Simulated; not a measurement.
# Rb3Au3Sb2, r2SCAN with spin-orbit coupling: a self-consistent calculation at fixed positions

Program: an electronic-structure code (development build), plane waves with its own PAW datasets. The cell matches entry 1510512 of the Crystallography Open Database, at 1.031 times its volume per atom.

## Input

Lengths are in Å, energies in eV and positions fractional. Keys for the starting density, mixing and convergence are left out.

```yaml
crystal:
  lattice:
    - [3.254263, 5.636547, 0.0]
    - [-3.254263, 5.636547, 0.0]
    - [-3.254263, 1.878846, 7.30353]
  atoms:
    - { symbol: Rb, position: [0.5, 0.0, 0.5] }
    - { symbol: Rb, position: [0.0813, 0.8374, 0.2439] }
    - { symbol: Rb, position: [0.9187, 0.1626, 0.7561] }
    - { symbol: Au, position: [0.5, 0.5, 0.0] }
    - { symbol: Au, position: [0.0, 0.5, 0.0] }
    - { symbol: Au, position: [0.5, 0.0, 0.0] }
    - { symbol: Sb, position: [0.2471, 0.5058, 0.7413] }
    - { symbol: Sb, position: [0.7529, 0.4942, 0.2587] }
kpoints:
  mp_grid: { grid: [4, 4, 3], shift: [0.0, 0.0, 0.5] }
magnetization:
  noncollinear: true
  spin_orbit: true
scf:
  occupations: { method: fermi_dirac }
hamiltonian:
  pseudopotentials: { kind: paw_fr }
  xc: r2scan
basis:
  ecutwfc: 500
```

## Result

- Free energy: -62218.4435 eV per cell, -7777.3054 eV per atom (its zero depends on the PAW datasets)
- Energy extrapolated to zero smearing: -62218.4433 eV per cell
- Valence electrons: 114
- k-points at the start of the run: 17
- Spin: spinor wavefunctions, with every site's spin moment under 0.01 μB

Electrons near each atom are the smooth valence density's integral over a sphere (radii in Å: Rb 1.40, Au 1.40, Sb 1.40). The spheres may overlap, only waves up to 11 Å⁻¹ are summed, and the values aren't ionic charges.

| Atom | Electrons |
|---|---|
| Rb 1 | 7.44 |
| Rb 2 | 7.48 |
| Rb 3 | 7.48 |
| Au 4 | 17.86 |
| Au 5 | 17.86 |
| Au 6 | 17.86 |
| Sb 7 | 13.24 |
| Sb 8 | 13.24 |

Long-wave Fourier components of the smooth valence density, as its integral over the cell times exp(-iG·r), in electrons:

| h k l | d, Å | Re | Im |
|---|---|---|---|
| 0 0 1 | 7.303 | 43.9 | 0.00 |
| 0 1 1 | 5.459 | -10.8 | 0.00 |
| 1 0 0 | 5.459 | -10.8 | 0.00 |
| 1 1 0 | 5.459 | -10.8 | 0.00 |
| 1 1 1 | 5.012 | -27.0 | 0.00 |
| 0 1 0 | 5.012 | -27.0 | 0.00 |
| 1 0 -1 | 5.012 | -27.0 | 0.00 |
| 1 0 1 | 3.928 | 7.75 | 0.00 |
| 1 1 -1 | 3.928 | 7.75 | 0.00 |
| 0 1 2 | 3.928 | 7.75 | 0.00 |
| 0 0 2 | 3.652 | 15.1 | 0.00 |
| 0 1 -1 | 3.460 | -24.1 | 0.00 |
| 1 0 -2 | 3.460 | -24.1 | 0.00 |
| 1 1 2 | 3.460 | -24.1 | 0.00 |

This state isn't known to be the ground state.
